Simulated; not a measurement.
# F8Ag6P2, r2SCAN: a self-consistent calculation at fixed positions

Program: an electronic-structure code (development build), plane waves with its own PAW datasets. The cell is a known structure type with other elements put in, at an estimated volume. It was generated, and needn't be a real material.

## Input

Lengths are in Å, energies in eV and positions fractional. Keys for the starting density, mixing and convergence are left out.

```yaml
crystal:
  lattice:
    - [6.219098, 0.0, 0.0]
    - [0.0, 6.219098, 0.0]
    - [0.0, 0.0, 6.219098]
  atoms:
    - { symbol: F, position: [0.35, 0.35, 0.35] }
    - { symbol: F, position: [0.85, 0.15, 0.15] }
    - { symbol: F, position: [0.65, 0.65, 0.35] }
    - { symbol: F, position: [0.15, 0.85, 0.15] }
    - { symbol: F, position: [0.35, 0.65, 0.65] }
    - { symbol: F, position: [0.85, 0.85, 0.85] }
    - { symbol: F, position: [0.65, 0.35, 0.65] }
    - { symbol: F, position: [0.15, 0.15, 0.85] }
    - { symbol: Ag, position: [0.5, 0.25, 0.0] }
    - { symbol: Ag, position: [0.75, 0.0, 0.5] }
    - { symbol: Ag, position: [0.5, 0.75, 0.0] }
    - { symbol: Ag, position: [0.25, 0.0, 0.5] }
    - { symbol: Ag, position: [0.0, 0.5, 0.25] }
    - { symbol: Ag, position: [0.0, 0.5, 0.75] }
    - { symbol: P, position: [0.0, 0.0, 0.0] }
    - { symbol: P, position: [0.5, 0.5, 0.5] }
kpoints:
  mp_grid: { grid: [3, 3, 3], shift: [0.5, 0.5, 0.5] }
magnetization:
  spin_polarized: false
scf:
  occupations: { method: gaussian, width: 0.0325 }
  lower_state_search: "off"
hamiltonian:
  pseudopotentials: { kind: paw }
  xc: r2scan
basis:
  ecutwfc: 500
```

## Result

- Free energy: -53602.7372 eV per cell, -3350.1711 eV per atom (its zero depends on the PAW datasets)
- Energy extrapolated to zero smearing: -53602.7321 eV per cell
- Valence electrons: 180
- k-points at the start of the run: 4
- Spin: not polarised

Electrons near each atom are the smooth valence density's integral over a sphere (radii in Å: F 0.96, Ag 1.40, P 1.39). The spheres may overlap, only waves up to 11 Å⁻¹ are summed, and the values aren't ionic charges.

| Atom | Electrons |
|---|---|
| F 1 | 6.83 |
| F 2 | 6.83 |
| F 3 | 6.83 |
| F 4 | 6.83 |
| F 5 | 6.83 |
| F 6 | 6.83 |
| F 7 | 6.83 |
| F 8 | 6.83 |
| Ag 9 | 17.93 |
| Ag 10 | 17.93 |
| Ag 11 | 17.93 |
| Ag 12 | 17.93 |
| Ag 13 | 17.93 |
| Ag 14 | 17.93 |
| P 15 | 8.45 |
| P 16 | 8.45 |

Long-wave Fourier components of the smooth valence density, as its integral over the cell times exp(-iG·r), in electrons:

| h k l | d, Å | Re | Im |
|---|---|---|---|
| 0 1 1 | 4.398 | -8.66 | 0.00 |
| 0 1 -1 | 4.398 | -8.66 | 0.00 |
| 1 0 1 | 4.398 | -8.66 | 0.00 |
| 1 0 -1 | 4.398 | -8.66 | 0.00 |
| 1 1 0 | 4.398 | -8.66 | 0.00 |
| 1 -1 0 | 4.398 | -8.66 | 0.00 |
| 0 0 2 | 3.110 | 16.0 | 0.00 |
| 0 2 0 | 3.110 | 16.0 | 0.00 |
| 2 0 0 | 3.110 | 16.0 | 0.00 |
| 0 1 2 | 2.781 | 47.8 | 0.00 |
| 0 1 -2 | 2.781 | 47.8 | 0.00 |
| 0 2 1 | 2.781 | -47.8 | 0.00 |
| 0 2 -1 | 2.781 | -47.8 | 0.00 |
| 1 0 2 | 2.781 | -47.8 | 0.00 |

This state isn't known to be the ground state.
